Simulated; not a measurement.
# Si6C6Ge, a composed functional: a self-consistent calculation at fixed positions

Program: an electronic-structure code (development build), plane waves with its own PAW datasets. The cell is a crystal's, with a point defect. It was generated, and needn't be a real material.

## Input

Lengths are in Å, energies in eV and positions fractional. Keys for the starting density, mixing and convergence are left out.

```yaml
crystal:
  lattice:
    - [1.550976, 2.6261, -0.095136]
    - [-1.663554, 2.691097, -0.07225]
    - [-0.112351, -0.474413, 16.135245]
  atoms:
    - { symbol: Si, position: [0.981157, 0.007736, 0.999722] }
    - { symbol: Si, position: [0.999663, 0.999797, 0.50004] }
    - { symbol: Si, position: [0.324638, 0.335713, 0.165049] }
    - { symbol: Si, position: [0.668289, 0.670502, 0.666107] }
    - { symbol: Si, position: [0.680156, 0.668671, 0.333791] }
    - { symbol: Si, position: [0.331093, 0.341164, 0.831372] }
    - { symbol: C, position: [0.329609, 0.33647, 0.040716] }
    - { symbol: C, position: [0.6689, 0.662749, 0.541667] }
    - { symbol: C, position: [0.668887, 0.65527, 0.20866] }
    - { symbol: C, position: [0.333202, 0.349308, 0.709021] }
    - { symbol: C, position: [0.010772, 0.998314, 0.376085] }
    - { symbol: C, position: [0.002885, 0.002394, 0.875049] }
    - { symbol: Ge, position: [0.22928, 0.361707, 0.591299] }
kpoints:
  mp_grid: { grid: [7, 6, 2], shift: [0.0, 0.0, 0.0] }
magnetization:
  spin_polarized: false
scf:
  occupations: { method: fermi_dirac }
  lower_state_search: "off"
hamiltonian:
  pseudopotentials: { kind: paw }
  xc: { exchange: r2scan, correlation: pbe }
total_charge: -1
basis:
  ecutwfc: 500
```

## Result

- Free energy: -9622.1451 eV per cell, -740.1650 eV per atom (its zero depends on the PAW datasets)
- Energy extrapolated to zero smearing: -9622.1025 eV per cell
- Valence electrons: 63
- k-points at the start of the run: 44
- Spin: not polarised

Electrons near each atom are the smooth valence density's integral over a sphere (radii in Å: Si 1.40, C 1.06, Ge 1.40). The spheres may overlap, only waves up to 11 Å⁻¹ are summed, and the values aren't ionic charges.

| Atom | Electrons |
|---|---|
| Si 1 | 4.22 |
| Si 2 | 4.92 |
| Si 3 | 4.18 |
| Si 4 | 5.21 |
| Si 5 | 4.19 |
| Si 6 | 4.20 |
| C 7 | 4.15 |
| C 8 | 4.67 |
| C 9 | 4.12 |
| C 10 | 4.30 |
| C 11 | 4.13 |
| C 12 | 4.10 |
| Ge 13 | 15.65 |

Long-wave Fourier components of the smooth valence density, as its integral over the cell times exp(-iG·r), in electrons:

| h k l | d, Å | Re | Im |
|---|---|---|---|
| 0 0 1 | 16.111 | -11.6 | 7.57 |
| 0 0 2 | 8.055 | 5.49 | -12.0 |
| 0 0 3 | 5.370 | 1.78 | 12.0 |
| 0 0 4 | 4.028 | -7.37 | -8.41 |
| 0 0 5 | 3.222 | 10.0 | 2.71 |
| 0 1 0 | 2.801 | -6.35 | -7.16 |
| 0 1 -1 | 2.768 | -1.64 | 4.98 |
| 0 1 1 | 2.751 | 11.4 | -1.55 |
| 1 0 0 | 2.698 | 1.49 | -9.17 |
| 0 0 6 | 2.685 | -4.56 | -10.4 |
| 1 0 -1 | 2.681 | -8.63 | 3.16 |
| 0 1 -2 | 2.660 | 6.24 | -15.1 |
| 1 1 0 | 2.653 | -7.22 | 4.75 |
| 1 1 -1 | 2.644 | 11.7 | 3.65 |

This state isn't known to be the ground state.
